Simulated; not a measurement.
# Be2LuGe2, a composed functional: a self-consistent calculation at fixed positions

Program: an electronic-structure code (development build), plane waves with its own PAW datasets. The cell is a known structure type with other elements put in, at an estimated volume. It was generated, and needn't be a real material.

## Input

Lengths are in Å, energies in eV and positions fractional. Keys for the starting density, mixing and convergence are left out.

```yaml
crystal:
  lattice:
    - [3.936797, 0.0, 0.0]
    - [-1.968398, 3.40937, 0.0]
    - [0.0, 0.0, 6.260075]
  atoms:
    - { symbol: Be, position: [0.3333, 0.6667, 0.6415] }
    - { symbol: Be, position: [0.6667, 0.3333, 0.3585] }
    - { symbol: Lu, position: [0.0, 0.0, 0.0] }
    - { symbol: Ge, position: [0.3333, 0.6667, 0.25137] }
    - { symbol: Ge, position: [0.6667, 0.3333, 0.74863] }
kpoints:
  mp_grid: { grid: [5, 5, 3], shift: [0.0, 0.0, 0.0] }
magnetization:
  spin_polarized: false
scf:
  occupations: { method: fermi_dirac }
  lower_state_search: "off"
hamiltonian:
  pseudopotentials: { kind: paw }
  xc: { exchange: r2scan, correlation: pbe }
basis:
  ecutwfc: 500
```

## Result

- Free energy: -23534.2063 eV per cell, -4706.8413 eV per atom (its zero depends on the PAW datasets)
- Energy extrapolated to zero smearing: -23534.1877 eV per cell
- Valence electrons: 57
- k-points at the start of the run: 24
- Spin: not polarised

Electrons near each atom are the smooth valence density's integral over a sphere (radii in Å: Be 1.31, Lu 1.40, Ge 1.40). The spheres may overlap, only waves up to 11 Å⁻¹ are summed, and the values aren't ionic charges.

| Atom | Electrons |
|---|---|
| Be 1 | 1.80 |
| Be 2 | 1.80 |
| Lu 3 | 22.97 |
| Ge 4 | 13.27 |
| Ge 5 | 13.27 |

Long-wave Fourier components of the smooth valence density, as its integral over the cell times exp(-iG·r), in electrons:

| h k l | d, Å | Re | Im |
|---|---|---|---|
| 0 0 1 | 6.260 | 20.4 | 0.00 |
| 0 1 0 | 3.409 | 7.23 | 0.00 |
| 1 0 0 | 3.409 | 7.23 | 0.00 |
| 1 -1 0 | 3.409 | 7.21 | 0.00 |
| 0 0 2 | 3.130 | -2.61 | 0.00 |
| 0 1 1 | 2.994 | 33.6 | 0.00 |
| 0 1 -1 | 2.994 | 1.38 | 0.00 |
| 1 0 1 | 2.994 | 1.38 | 0.00 |
| 1 0 -1 | 2.994 | 33.6 | 0.00 |
| 1 -1 1 | 2.994 | 33.6 | 0.00 |
| 1 -1 -1 | 2.994 | 1.39 | 0.00 |
| 0 1 2 | 2.306 | 22.6 | 0.00 |
| 0 1 -2 | 2.306 | 22.5 | 0.00 |
| 1 0 2 | 2.306 | 22.5 | 0.00 |

This state isn't known to be the ground state.
